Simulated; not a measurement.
# Pb2Au4Gd4, PBE: a self-consistent calculation at fixed positions

Program: an electronic-structure code (development build), plane waves with its own PAW datasets. The cell is a known structure type with other elements put in, then strained and with its atoms displaced. It was generated, and needn't be a real material.

## Input

Lengths are in Å, energies in eV and positions fractional. Keys for the starting density, mixing and convergence are left out.

```yaml
crystal:
  lattice:
    - [7.759073, -0.007593, 0.000529]
    - [-0.007593, 7.765323, 0.012576]
    - [0.000253, 0.006012, 3.71529]
  atoms:
    - { symbol: Pb, position: [0.013121, 0.007916, 0.00827] }
    - { symbol: Pb, position: [0.497655, 0.504488, 0.014088] }
    - { symbol: Au, position: [0.379386, 0.870897, 0.003661] }
    - { symbol: Au, position: [0.118013, 0.378556, 0.001525] }
    - { symbol: Au, position: [0.626486, 0.122645, 0.988909] }
    - { symbol: Au, position: [0.881667, 0.615657, 0.99477] }
    - { symbol: Gd, position: [0.171756, 0.670664, 0.50856] }
    - { symbol: Gd, position: [0.328605, 0.173025, 0.480013] }
    - { symbol: Gd, position: [0.8268, 0.321022, 0.500927] }
    - { symbol: Gd, position: [0.6754, 0.83477, 0.516213] }
kpoints:
  mp_grid: { grid: [3, 3, 5], shift: [0.5, 0.5, 0.5] }
magnetization:
  spin_polarized: false
scf:
  occupations: { method: fermi_dirac }
  lower_state_search: "off"
hamiltonian:
  pseudopotentials: { kind: paw }
  xc: pbe
basis:
  ecutwfc: 420
```

## Result

- Free energy: -113717.9120 eV per cell, -11371.7912 eV per atom (its zero depends on the PAW datasets)
- Energy extrapolated to zero smearing: -113716.2408 eV per cell
- Valence electrons: 176
- k-points at the start of the run: 23
- Spin: not polarised

Electrons near each atom are the smooth valence density's integral over a sphere (radii in Å: Pb 1.40, Au 1.40, Gd 1.40). The spheres may overlap, only waves up to 11 Å⁻¹ are summed, and the values aren't ionic charges.

| Atom | Electrons |
|---|---|
| Pb 1 | 12.13 |
| Pb 2 | 12.12 |
| Au 3 | 18.05 |
| Au 4 | 18.09 |
| Au 5 | 18.06 |
| Au 6 | 18.06 |
| Gd 7 | 15.97 |
| Gd 8 | 15.95 |
| Gd 9 | 15.98 |
| Gd 10 | 15.95 |

Long-wave Fourier components of the smooth valence density, as its integral over the cell times exp(-iG·r), in electrons:

| h k l | d, Å | Re | Im |
|---|---|---|---|
| 0 1 0 | 7.765 | -0.11 | -1.01 |
| 1 0 0 | 7.759 | 0.95 | -0.47 |
| 1 -1 0 | 5.494 | -26.1 | 2.26 |
| 1 1 0 | 5.483 | -22.8 | -0.64 |
| 0 2 0 | 3.883 | -7.46 | -1.52 |
| 2 0 0 | 3.880 | -7.14 | -1.04 |
| 0 0 1 | 3.715 | 23.8 | 0.14 |
| 1 -2 0 | 3.475 | -0.37 | 1.55 |
| 2 -1 0 | 3.473 | 0.22 | -2.63 |
| 1 2 0 | 3.470 | 2.40 | -0.67 |
| 2 1 0 | 3.468 | -4.20 | -1.61 |
| 0 1 1 | 3.356 | -3.80 | 0.52 |
| 1 0 1 | 3.351 | -2.66 | -0.09 |
| 1 0 -1 | 3.351 | 3.54 | -1.28 |

This state isn't known to be the ground state.
